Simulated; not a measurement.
# Yb2P4Ni4, r2SCAN +U: a self-consistent calculation at fixed positions

Program: an electronic-structure code (development build), plane waves with its own PAW datasets. The cell matches entry 1538727 of the Crystallography Open Database, at 0.987 times its volume per atom.

## Input

Lengths are in Å, energies in eV and positions fractional. Keys for the starting density, mixing and convergence are left out.

```yaml
crystal:
  lattice:
    - [0.0, 3.81703672, 0.0]
    - [1.90851836, -1.90851836, 4.64271873]
    - [-3.81703672, 0.0, 9.28543746]
  atoms:
    - { symbol: Yb, position: [0.0, 0.0, 0.0], spin: 1.0 }
    - { symbol: Yb, position: [0.5, 0.0, 0.5], spin: 1.0 }
    - { symbol: P, position: [0.1875, 0.375, 0.1875] }
    - { symbol: P, position: [0.6875, 0.375, 0.6875] }
    - { symbol: P, position: [0.3125, 0.625, 0.3125] }
    - { symbol: P, position: [0.8125, 0.625, 0.8125] }
    - { symbol: Ni, position: [0.125, 0.25, 0.625], spin: 2.0 }
    - { symbol: Ni, position: [0.625, 0.25, 0.125], spin: 2.0 }
    - { symbol: Ni, position: [0.375, 0.75, 0.875], spin: 2.0 }
    - { symbol: Ni, position: [0.875, 0.75, 0.375], spin: 2.0 }
kpoints:
  mp_grid: { grid: [5, 5, 3], shift: [0.0, 0.5, 0.5] }
magnetization:
  spin_polarized: true
scf:
  occupations: { method: fermi_dirac }
hamiltonian:
  pseudopotentials: { kind: paw }
  xc: r2scan
  hubbard:
    projectors: all-electron-ortho-atomic
    sites:
      - { species: Ni, l: d, u: 6.9, j: 0.84 }
      - { species: Yb, l: f, u: 3.8, j: 0.44 }
basis:
  ecutwfc: 500
```

## Result

- Free energy: -54028.0673 eV per cell, -5402.8067 eV per atom (its zero depends on the PAW datasets)
- Energy extrapolated to zero smearing: -54028.0087 eV per cell
- Valence electrons: 140
- k-points at the start of the run: 38 (the crystal's symmetry wasn't imposed)
- Spin: collinear
- Total spin moment of the cell: about 1.0 μB

Electrons near each atom are the smooth valence density's integral over a sphere (radii in Å: Yb 1.40, P 1.39, Ni 1.38). The spheres may overlap, only waves up to 11 Å⁻¹ are summed, and the values aren't ionic charges. The spin moments are the program's own, from other spheres that don't overlap.

| Atom | Electrons | Spin moment, μB |
|---|---|---|
| Yb 1 | 22.29 | 0.00 |
| Yb 2 | 22.30 | 0.00 |
| P 3 | 5.15 | 0.00 |
| P 4 | 5.15 | 0.01 |
| P 5 | 5.16 | 0.01 |
| P 6 | 5.13 | 0.00 |
| Ni 7 | 18.47 | 0.04 |
| Ni 8 | 18.47 | 0.03 |
| Ni 9 | 18.44 | 0.01 |
| Ni 10 | 18.27 | 0.89 |

Long-wave Fourier components of the smooth valence density, as its integral over the cell times exp(-iG·r), in electrons:

| h k l | d, Å | Re | Im |
|---|---|---|---|
| 0 0 1 | 7.061 | 0.05 | 0.06 |
| 0 1 1 | 4.808 | -0.09 | 0.08 |
| 0 1 2 | 4.643 | -23.6 | 0.00 |
| 0 0 2 | 3.530 | 29.3 | -0.13 |
| 0 1 0 | 3.530 | 29.3 | -0.13 |
| 1 0 1 | 3.530 | 29.3 | 0.13 |
| 1 -1 -1 | 3.530 | 29.3 | -0.13 |
| 1 0 0 | 3.358 | -0.09 | -0.09 |
| 1 -1 0 | 3.358 | -0.09 | 0.09 |
| 0 1 3 | 3.340 | -0.12 | -0.11 |
| 1 0 2 | 2.990 | 0.11 | -0.09 |
| 1 -1 -2 | 2.990 | 0.11 | 0.09 |
| 1 0 -1 | 2.699 | -15.9 | 0.00 |
| 1 -1 1 | 2.699 | -15.9 | 0.00 |

This state isn't known to be the ground state.
